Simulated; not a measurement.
# CoN2Ag, a composed functional +U: a self-consistent calculation at fixed positions

Program: an electronic-structure code (development build), plane waves with its own PAW datasets. The cell is a known structure type with other elements put in, at an estimated volume. It was generated, and needn't be a real material.

## Input

Lengths are in Å, energies in eV and positions fractional. Keys for the starting density, mixing and convergence are left out.

```yaml
crystal:
  lattice:
    - [3.02003483, 0.0, 0.0]
    - [-1.51001691, 2.61543105, 0.0]
    - [0.0, -1.743617, 6.24241704]
  atoms:
    - { symbol: Co, position: [0.5, 0.0, 0.5] }
    - { symbol: "N", position: [0.1119, 0.2238, 0.3357] }
    - { symbol: "N", position: [0.8881, 0.7762, 0.6643] }
    - { symbol: Ag, position: [0.0, 0.0, 0.0] }
kpoints:
  mp_grid: { grid: [7, 7, 3], shift: [0.0, 0.5, 0.0] }
magnetization:
  spin_polarized: false
scf:
  occupations: { method: fermi_dirac, width: 0.0224 }
  lower_state_search: "off"
hamiltonian:
  pseudopotentials: { kind: paw }
  xc: { exchange: { b88: 0.79, slater: 0.21 }, correlation: vwn5 }
  hubbard:
    projectors: all-electron-ortho-atomic
    sites: [{ species: Co, l: d, u: 2.9, j: 0.78 }]
basis:
  ecutwfc: 420
```

## Result

- Free energy: -13532.6925 eV per cell, -3383.1731 eV per atom (its zero depends on the PAW datasets)
- Energy extrapolated to zero smearing: -13532.6883 eV per cell
- Valence electrons: 46
- k-points at the start of the run: 44
- Spin: not polarised

Electrons near each atom are the smooth valence density's integral over a sphere (radii in Å: Co 1.39, N 1.02, Ag 1.40). The spheres may overlap, only waves up to 11 Å⁻¹ are summed, and the values aren't ionic charges.

| Atom | Electrons |
|---|---|
| Co 1 | 17.23 |
| N 2 | 4.68 |
| N 3 | 4.68 |
| Ag 4 | 18.16 |

Eigenvalues of the Hubbard occupation matrices (for one spin):

- Co 1 3d: 0.52 0.53 0.86 0.88 0.94

Long-wave Fourier components of the smooth valence density, as its integral over the cell times exp(-iG·r), in electrons:

| h k l | d, Å | Re | Im |
|---|---|---|---|
| 0 0 1 | 6.242 | -3.29 | 0.00 |
| 0 0 2 | 3.121 | 22.4 | 0.00 |
| 1 0 0 | 2.590 | 4.06 | 0.00 |
| 0 1 -1 | 2.590 | 4.06 | 0.00 |
| 1 -1 0 | 2.590 | 4.06 | 0.00 |
| 1 0 -1 | 2.519 | 23.2 | 0.00 |
| 1 -1 1 | 2.519 | 23.2 | 0.00 |
| 0 1 0 | 2.519 | 23.2 | 0.00 |
| 1 0 1 | 2.283 | 15.8 | 0.00 |
| 0 1 -2 | 2.283 | 15.8 | 0.00 |
| 1 -1 -1 | 2.283 | 15.8 | 0.00 |
| 0 1 1 | 2.144 | -5.14 | 0.00 |
| 1 0 -2 | 2.144 | -5.15 | 0.00 |
| 1 -1 2 | 2.144 | -5.15 | 0.00 |

This state isn't known to be the ground state.
